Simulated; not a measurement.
# Gd2Cr2O8, PBE: a self-consistent calculation at fixed positions

Program: an electronic-structure code (development build), plane waves with its own PAW datasets. The cell is strained, with displaced atoms. It was generated, and needn't be a real material.

## Input

Lengths are in Å, energies in eV and positions fractional. Keys for the starting density, mixing and convergence are left out.

```yaml
crystal:
  lattice:
    - [-3.579146, 3.542117, 3.114882]
    - [3.553702, -3.582968, 3.132458]
    - [3.512704, 3.516526, -3.161484]
  atoms:
    - { symbol: Gd, position: [0.999281, 0.996293, 0.996911] }
    - { symbol: Gd, position: [0.774443, 0.274476, 0.51813] }
    - { symbol: Cr, position: [0.528335, 0.527634, 0.019243] }
    - { symbol: Cr, position: [0.249987, 0.760728, 0.507487] }
    - { symbol: O, position: [0.524339, 0.351238, 0.196253] }
    - { symbol: O, position: [0.088293, 0.393402, 0.30907] }
    - { symbol: O, position: [0.161167, 0.324894, 0.817398] }
    - { symbol: O, position: [0.091923, 0.786027, 0.686467] }
    - { symbol: O, position: [0.237383, 0.921251, 0.319112] }
    - { symbol: O, position: [0.668081, 0.48525, 0.813226] }
    - { symbol: O, position: [0.5997, 0.916479, 0.685553] }
    - { symbol: O, position: [0.686024, 0.856642, 0.184251] }
kpoints:
  mp_grid: { grid: [4, 4, 4], shift: [0.5, 0.0, 0.5] }
magnetization:
  spin_polarized: false
scf:
  occupations: { method: fermi_dirac }
  lower_state_search: "off"
hamiltonian:
  pseudopotentials: { kind: paw }
  xc: pbe
basis:
  ecutwfc: 420
```

## Result

- Free energy: -29955.3138 eV per cell, -2496.2762 eV per atom (its zero depends on the PAW datasets)
- Energy extrapolated to zero smearing: -29954.4906 eV per cell
- Valence electrons: 112
- k-points at the start of the run: 32
- Spin: not polarised

Electrons near each atom are the smooth valence density's integral over a sphere (radii in Å: Gd 1.40, Cr 1.40, O 0.95). The spheres may overlap, only waves up to 11 Å⁻¹ are summed, and the values aren't ionic charges.

| Atom | Electrons |
|---|---|
| Gd 1 | 15.99 |
| Gd 2 | 15.91 |
| Cr 3 | 16.86 |
| Cr 4 | 16.57 |
| O 5 | 5.73 |
| O 6 | 5.68 |
| O 7 | 5.71 |
| O 8 | 5.81 |
| O 9 | 5.74 |
| O 10 | 5.75 |
| O 11 | 5.75 |
| O 12 | 5.88 |

Long-wave Fourier components of the smooth valence density, as the integral over the cell of the density times exp(-iG·r), in electrons:

| h k l | d, Å | Re | Im |
|---|---|---|---|
| 1 -1 0 | 5.041 | 2.09 | -1.44 |
| 0 0 1 | 4.947 | -0.18 | 0.92 |
| 0 1 -1 | 4.709 | 0.79 | 0.42 |
| 1 0 -1 | 4.699 | -0.31 | 0.77 |
| 0 1 0 | 4.661 | -0.05 | 1.60 |
| 1 0 0 | 4.647 | 2.73 | 2.24 |
| 1 -1 -1 | 3.533 | 49.6 | 3.88 |
| 1 -1 1 | 3.529 | 50.6 | -2.04 |
| 1 1 -1 | 3.123 | -1.14 | 0.55 |
| 1 -2 1 | 2.844 | -5.38 | -5.54 |
| 2 -1 -1 | 2.838 | -6.20 | -5.53 |
| 1 -2 0 | 2.834 | -6.55 | 3.99 |
| 2 -1 0 | 2.825 | -7.12 | 7.26 |
| 0 1 -2 | 2.818 | -5.30 | 5.24 |

This state isn't known to be the ground state. Spin polarisation was switched off, and a magnetic state may lie much lower.
